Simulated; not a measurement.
# Ni2CeB2, a composed functional: a self-consistent calculation at fixed positions

Program: an electronic-structure code (development build), plane waves with its own PAW datasets. The cell is a known structure type with other elements put in, at an estimated volume. It was generated, and needn't be a real material.

## Input

Lengths are in Å, energies in eV and positions fractional. Keys for the starting density, mixing and convergence are left out.

```yaml
crystal:
  lattice:
    - [0.0, 3.609126, 0.0]
    - [3.609126, 0.0, 0.0]
    - [1.804563, 1.804563, -4.778515]
  atoms:
    - { symbol: Ni, position: [0.75, 0.25, 0.5], spin: 2.0 }
    - { symbol: Ni, position: [0.25, 0.75, 0.5], spin: 2.0 }
    - { symbol: Ce, position: [0.0, 0.0, 0.0], spin: 1.0 }
    - { symbol: B, position: [0.375, 0.375, 0.25] }
    - { symbol: B, position: [0.625, 0.625, 0.75] }
kpoints:
  mp_grid: { grid: [5, 5, 4], shift: [0, 0, 0] }
magnetization:
  spin_polarized: true
scf:
  occupations: { method: fermi_dirac }
hamiltonian:
  pseudopotentials: { kind: paw }
  xc:
    exchange: pbe
    correlation: pbe
    exx: { coeff: 0.324, omega: 0.295 }
basis:
  ecutwfc: 420
```

## Result

- Free energy: -18567.5504 eV per cell, -3713.5101 eV per atom (its zero depends on the PAW datasets)
- Energy extrapolated to zero smearing: -18567.5052 eV per cell
- Valence electrons: 54
- k-points at the start of the run: 33
- Spin: collinear
- Total spin moment of the cell: about 1.9 μB

Electrons near each atom are the smooth valence density's integral over a sphere (radii in Å: Ni 1.38, Ce 1.40, B 1.15). The spheres may overlap, only waves up to 11 Å⁻¹ are summed, and the values aren't ionic charges. The spin moments are the program's own, from other spheres that don't overlap.

| Atom | Electrons | Spin moment, μB |
|---|---|---|
| Ni 1 | 18.13 | 0.56 |
| Ni 2 | 18.13 | 0.56 |
| Ce 3 | 9.41 | 0.91 |
| B 4 | 2.71 | -0.03 |
| B 5 | 2.71 | -0.03 |

Long-wave Fourier components of the smooth valence density, as its integral over the cell times exp(-iG·r), in electrons:

| h k l | d, Å | Re | Im |
|---|---|---|---|
| 0 0 1 | 4.779 | -24.0 | 0.00 |
| 0 1 0 | 3.376 | 3.22 | 0.00 |
| 0 1 1 | 3.376 | 3.22 | 0.00 |
| 1 0 0 | 3.376 | 3.22 | 0.00 |
| 1 0 1 | 3.376 | 3.22 | 0.00 |
| 1 1 1 | 2.552 | -19.8 | 0.00 |
| 1 -1 0 | 2.552 | -19.8 | 0.00 |
| 0 0 2 | 2.389 | 24.8 | 0.00 |
| 0 1 2 | 2.388 | 3.95 | 0.00 |
| 0 1 -1 | 2.388 | 3.95 | 0.00 |
| 1 0 2 | 2.388 | 3.95 | 0.00 |
| 1 0 -1 | 2.388 | 3.95 | 0.00 |
| 1 1 0 | 2.251 | 25.4 | 0.00 |
| 1 1 2 | 2.251 | 25.4 | 0.00 |

This state isn't known to be the ground state. An open f shell has many self-consistent states, and a run often ends in a higher one.
